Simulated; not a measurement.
# Pt3Mg3Lu3, r2SCAN: a self-consistent calculation at fixed positions

Program: an electronic-structure code (development build), plane waves with its own PAW datasets. The cell is a known structure type with other elements put in, then strained and with its atoms displaced. It was generated, and needn't be a real material.

## Input

Lengths are in Å, energies in eV and positions fractional. Keys for the starting density, mixing and convergence are left out.

```yaml
crystal:
  lattice:
    - [7.261464, 0.043244, 0.194554]
    - [-3.593282, 6.261302, -0.105967]
    - [0.106922, -0.005514, 4.025703]
  atoms:
    - { symbol: Pt, position: [0.354587, 0.711736, 0.488394] }
    - { symbol: Pt, position: [0.652185, 0.285287, 0.567698] }
    - { symbol: Mg, position: [0.238338, 0.972039, 0.47164] }
    - { symbol: Mg, position: [0.738108, 0.740257, 0.474809] }
    - { symbol: Mg, position: [0.999207, 0.272323, 0.445906] }
    - { symbol: Pt, position: [0.983224, 0.012208, 0.024718] }
    - { symbol: Lu, position: [0.570526, 0.948542, 0.922962] }
    - { symbol: Lu, position: [0.442693, 0.441717, 0.990896] }
    - { symbol: Lu, position: [0.01986, 0.609758, 0.028119] }
kpoints:
  mp_grid: { grid: [3, 3, 5], shift: [0.0, 0.0, 0.5] }
magnetization:
  spin_polarized: false
scf:
  occupations: { method: fermi_dirac }
  lower_state_search: "off"
hamiltonian:
  pseudopotentials: { kind: paw }
  xc: r2scan
basis:
  ecutwfc: 500
```

## Result

- Free energy: -87627.2320 eV per cell, -9736.3591 eV per atom (its zero depends on the PAW datasets)
- Energy extrapolated to zero smearing: -87627.1529 eV per cell
- Valence electrons: 159
- k-points at the start of the run: 23
- Spin: not polarised

Electrons near each atom are the smooth valence density's integral over a sphere (radii in Å: Pt 1.40, Mg 1.40, Lu 1.40). The spheres may overlap, only waves up to 11 Å⁻¹ are summed, and the values aren't ionic charges.

| Atom | Electrons |
|---|---|
| Pt 1 | 17.34 |
| Pt 2 | 17.08 |
| Mg 3 | 9.27 |
| Mg 4 | 9.24 |
| Mg 5 | 9.21 |
| Pt 6 | 17.08 |
| Lu 7 | 23.21 |
| Lu 8 | 22.81 |
| Lu 9 | 22.83 |

Long-wave Fourier components of the smooth valence density, as its integral over the cell times exp(-iG·r), in electrons:

| h k l | d, Å | Re | Im |
|---|---|---|---|
| 1 0 0 | 6.315 | -13.2 | 1.10 |
| 0 1 0 | 6.283 | -1.25 | 13.8 |
| 1 -1 0 | 6.249 | -10.9 | 7.05 |
| 0 0 1 | 4.021 | 21.0 | 4.08 |
| 1 1 0 | 3.646 | 11.8 | 12.5 |
| 2 -1 0 | 3.627 | -0.15 | -14.5 |
| 1 -2 0 | 3.608 | 4.51 | 26.7 |
| 1 0 1 | 3.463 | -3.65 | -18.8 |
| 1 -1 1 | 3.457 | 11.0 | -5.15 |
| 0 1 -1 | 3.392 | -8.41 | 0.62 |
| 0 1 1 | 3.382 | 0.11 | 12.4 |
| 1 0 -1 | 3.325 | 12.8 | 18.6 |
| 1 -1 -1 | 3.311 | 13.8 | 10.4 |
| 2 0 0 | 3.157 | 38.9 | -5.84 |

This state isn't known to be the ground state.
